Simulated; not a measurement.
# Sn4Nb10Si2, a composed functional: a self-consistent calculation at fixed positions

Program: an electronic-structure code (development build), plane waves with its own PAW datasets. The cell is disordered. It was generated, and needn't be a real material.

## Input

Lengths are in Å, energies in eV and positions fractional. Keys for the starting density, mixing and convergence are left out.

```yaml
crystal:
  lattice:
    - [6.70728, 0.358709, 0.859523]
    - [0.538272, 7.082067, -0.066306]
    - [-0.066207, 0.121811, 6.600416]
  atoms:
    - { symbol: Sn, position: [0.185696, 0.249825, 0.093973] }
    - { symbol: Sn, position: [0.978133, 0.982042, 0.216921] }
    - { symbol: Sn, position: [0.124364, 0.5147, 0.831145] }
    - { symbol: Sn, position: [0.090666, 0.200422, 0.47908] }
    - { symbol: Nb, position: [0.86119, 0.254062, 0.885333] }
    - { symbol: Nb, position: [0.268549, 0.991197, 0.783185] }
    - { symbol: Nb, position: [0.881538, 0.624569, 0.180131] }
    - { symbol: Nb, position: [0.487522, 0.310585, 0.715271] }
    - { symbol: Nb, position: [0.704731, 0.292944, 0.313314] }
    - { symbol: Nb, position: [0.546187, 0.009777, 0.094415] }
    - { symbol: Nb, position: [0.63166, 0.942284, 0.506504] }
    - { symbol: Nb, position: [0.445197, 0.650987, 0.964028] }
    - { symbol: Nb, position: [0.886523, 0.852354, 0.819647] }
    - { symbol: Nb, position: [0.197974, 0.701358, 0.408594] }
    - { symbol: Si, position: [0.552776, 0.600996, 0.499085] }
    - { symbol: Si, position: [0.914704, 0.512798, 0.557443] }
kpoints:
  mp_grid: { grid: [3, 3, 3], shift: [0.5, 0.5, 0.5] }
magnetization:
  spin_polarized: false
scf:
  occupations: { method: fermi_dirac, width: 0.107 }
  lower_state_search: "off"
hamiltonian:
  pseudopotentials: { kind: paw }
  xc: { exchange: rpbe, correlation: pbe }
basis:
  ecutwfc: 420
```

## Result

- Free energy: -70989.3767 eV per cell, -4436.8360 eV per atom (its zero depends on the PAW datasets)
- Energy extrapolated to zero smearing: -70989.0655 eV per cell
- Valence electrons: 194
- k-points at the start of the run: 14
- Spin: not polarised

Electrons near each atom are the smooth valence density's integral over a sphere (radii in Å: Sn 1.40, Nb 1.40, Si 1.40). The spheres may overlap, only waves up to 11 Å⁻¹ are summed, and the values aren't ionic charges.

| Atom | Electrons |
|---|---|
| Sn 1 | 12.79 |
| Sn 2 | 12.79 |
| Sn 3 | 12.88 |
| Sn 4 | 12.65 |
| Nb 5 | 11.48 |
| Nb 6 | 11.46 |
| Nb 7 | 11.45 |
| Nb 8 | 11.45 |
| Nb 9 | 11.52 |
| Nb 10 | 11.32 |
| Nb 11 | 11.39 |
| Nb 12 | 11.17 |
| Nb 13 | 11.41 |
| Nb 14 | 11.31 |
| Si 15 | 3.66 |
| Si 16 | 3.81 |

Long-wave Fourier components of the smooth valence density, as its integral over the cell times exp(-iG·r), in electrons:

| h k l | d, Å | Re | Im |
|---|---|---|---|
| 0 1 0 | 7.045 | 12.6 | -11.3 |
| 1 0 0 | 6.670 | 18.8 | -2.85 |
| 0 0 1 | 6.556 | 13.6 | 0.96 |
| 1 1 0 | 5.182 | -3.19 | 4.66 |
| 1 0 1 | 4.978 | 15.0 | -12.0 |
| 0 1 -1 | 4.816 | -4.03 | 7.23 |
| 0 1 1 | 4.783 | -2.12 | -5.38 |
| 1 -1 0 | 4.564 | -3.09 | 8.74 |
| 1 0 -1 | 4.422 | -10.3 | 6.69 |
| 1 1 1 | 4.248 | -12.3 | -4.46 |
| 1 -1 1 | 3.905 | 2.68 | 3.29 |
| 1 1 -1 | 3.904 | -1.53 | 0.66 |
| 1 -1 -1 | 3.605 | 4.62 | 4.12 |
| 0 2 0 | 3.523 | -6.65 | -4.05 |

This state isn't known to be the ground state.
